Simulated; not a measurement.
# Na4Te2C4, PBE: a self-consistent calculation at fixed positions

Program: an electronic-structure code (development build), plane waves with its own PAW datasets. The cell is strained, with displaced atoms. It was generated, and needn't be a real material.

## Input

Lengths are in Å, energies in eV and positions fractional. Keys for the starting density, mixing and convergence are left out.

```yaml
crystal:
  lattice:
    - [-0.066736, 6.119805, 6.012408]
    - [2.946414, -3.022296, 2.935245]
    - [2.961628, 2.996535, -2.976211]
  atoms:
    - { symbol: Na, position: [0.37726, 0.884728, 0.101628] }
    - { symbol: Na, position: [0.875736, 0.386102, 0.596014] }
    - { symbol: Na, position: [0.133406, 0.628143, 0.364299] }
    - { symbol: Na, position: [0.619728, 0.101809, 0.857134] }
    - { symbol: Te, position: [0.25622, 0.261214, 0.75869] }
    - { symbol: Te, position: [0.746254, 0.694825, 0.226884] }
    - { symbol: C, position: [0.468962, 0.440776, 0.575715] }
    - { symbol: C, position: [0.954034, 0.919845, 0.079562] }
    - { symbol: C, position: [0.044003, 0.040989, 0.922339] }
    - { symbol: C, position: [0.557685, 0.540603, 0.440741] }
kpoints:
  mp_grid: { grid: [2, 4, 4], shift: [0.5, 0.0, 0.5] }
magnetization:
  spin_polarized: false
scf:
  occupations: { method: fermi_dirac }
  lower_state_search: "off"
hamiltonian:
  pseudopotentials: { kind: paw }
  xc: pbe
basis:
  ecutwfc: 420
```

## Result

- Free energy: -20905.4597 eV per cell, -2090.5460 eV per atom (its zero depends on the PAW datasets)
- Energy extrapolated to zero smearing: -20905.4596 eV per cell
- Valence electrons: 84
- k-points at the start of the run: 16
- Spin: not polarised

Electrons near each atom are the smooth valence density's integral over a sphere (radii in Å: Na 1.40, Te 1.40, C 1.06). The spheres may overlap, only waves up to 11 Å⁻¹ are summed, and the values aren't ionic charges.

| Atom | Electrons |
|---|---|
| Na 1 | 8.18 |
| Na 2 | 8.18 |
| Na 3 | 8.18 |
| Na 4 | 8.19 |
| Te 5 | 14.10 |
| Te 6 | 14.17 |
| C 7 | 4.21 |
| C 8 | 3.86 |
| C 9 | 3.83 |
| C 10 | 4.25 |

Long-wave Fourier components of the smooth valence density, as its integral over the cell times exp(-iG·r), in electrons:

| h k l | d, Å | Re | Im |
|---|---|---|---|
| 1 0 0 | 8.577 | -1.46 | 0.23 |
| 0 0 1 | 4.848 | 1.92 | 0.40 |
| 0 1 0 | 4.830 | -4.63 | 0.67 |
| 2 0 0 | 4.288 | -13.6 | -0.37 |
| 1 -1 0 | 4.251 | 6.02 | -4.82 |
| 1 0 -1 | 4.225 | -15.8 | 1.33 |
| 0 1 -1 | 4.218 | -12.2 | -1.55 |
| 1 0 1 | 4.215 | 6.36 | -3.47 |
| 1 1 0 | 4.168 | -14.8 | -2.58 |
| 1 -1 1 | 3.812 | -2.06 | 1.08 |
| 1 1 -1 | 3.758 | 1.58 | 1.69 |
| 2 -1 0 | 3.244 | 3.11 | 0.01 |
| 2 0 -1 | 3.216 | -0.65 | -0.34 |
| 2 0 1 | 3.208 | -1.86 | 1.91 |

This state isn't known to be the ground state.
